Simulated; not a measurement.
# Ga2CdS4, r2SCAN: a self-consistent calculation at fixed positions

Program: an electronic-structure code (development build), plane waves with its own PAW datasets. The cell matches entry 1537372 of the Crystallography Open Database, at 0.970 times its volume per atom.

## Input

Lengths are in Å, energies in eV and positions fractional. Keys for the starting density, mixing and convergence are left out.

```yaml
crystal:
  lattice:
    - [0.0, 5.520172, 0.0]
    - [5.520172, 0.0, 0.0]
    - [2.760086, 2.760086, -4.986568]
  atoms:
    - { symbol: Ga, position: [0.5, 0.5, 0.0] }
    - { symbol: Ga, position: [0.75, 0.25, 0.5] }
    - { symbol: Cd, position: [0.0, 0.0, 0.0] }
    - { symbol: S, position: [0.4, 0.41, 0.72] }
    - { symbol: S, position: [0.59, 0.12, 0.28] }
    - { symbol: S, position: [0.88, 0.87, 0.72] }
    - { symbol: S, position: [0.13, 0.6, 0.28] }
kpoints:
  mp_grid: { grid: [4, 4, 4], shift: [0.0, 0.0, 0.0] }
magnetization:
  spin_polarized: false
scf:
  occupations: { method: fermi_dirac }
  lower_state_search: "off"
hamiltonian:
  pseudopotentials: { kind: paw }
  xc: r2scan
basis:
  ecutwfc: 500
```

## Result

- Free energy: -19477.8026 eV per cell, -2782.5432 eV per atom (its zero depends on the PAW datasets)
- Energy extrapolated to zero smearing: -19477.8026 eV per cell
- Valence electrons: 70
- k-points at the start of the run: 14
- Spin: not polarised

Electrons near each atom are the smooth valence density's integral over a sphere (radii in Å: Ga 1.40, Cd 1.40, S 1.32). The spheres may overlap, only waves up to 11 Å⁻¹ are summed, and the values aren't ionic charges.

| Atom | Electrons |
|---|---|
| Ga 1 | 12.27 |
| Ga 2 | 12.38 |
| Cd 3 | 18.82 |
| S 4 | 5.42 |
| S 5 | 5.42 |
| S 6 | 5.42 |
| S 7 | 5.42 |

Long-wave Fourier components of the smooth valence density, as its integral over the cell times exp(-iG·r), in electrons:

| h k l | d, Å | Re | Im |
|---|---|---|---|
| 0 0 1 | 4.987 | 13.5 | 0.00 |
| 0 1 0 | 4.830 | 4.81 | -10.4 |
| 0 1 1 | 4.830 | 4.81 | 10.4 |
| 1 0 0 | 4.830 | 4.81 | 10.4 |
| 1 0 1 | 4.830 | 4.81 | -10.4 |
| 1 1 1 | 3.903 | 15.5 | 0.00 |
| 1 -1 0 | 3.903 | 15.5 | 0.00 |
| 1 1 0 | 3.074 | 32.0 | 10.8 |
| 1 1 2 | 3.074 | 32.0 | -10.8 |
| 1 -1 1 | 3.074 | 32.0 | 10.8 |
| 1 -1 -1 | 3.074 | 32.0 | -10.8 |
| 0 1 2 | 2.848 | 5.05 | -8.78 |
| 0 1 -1 | 2.848 | 5.05 | 8.78 |
| 1 0 2 | 2.848 | 5.05 | 8.78 |

This state isn't known to be the ground state.
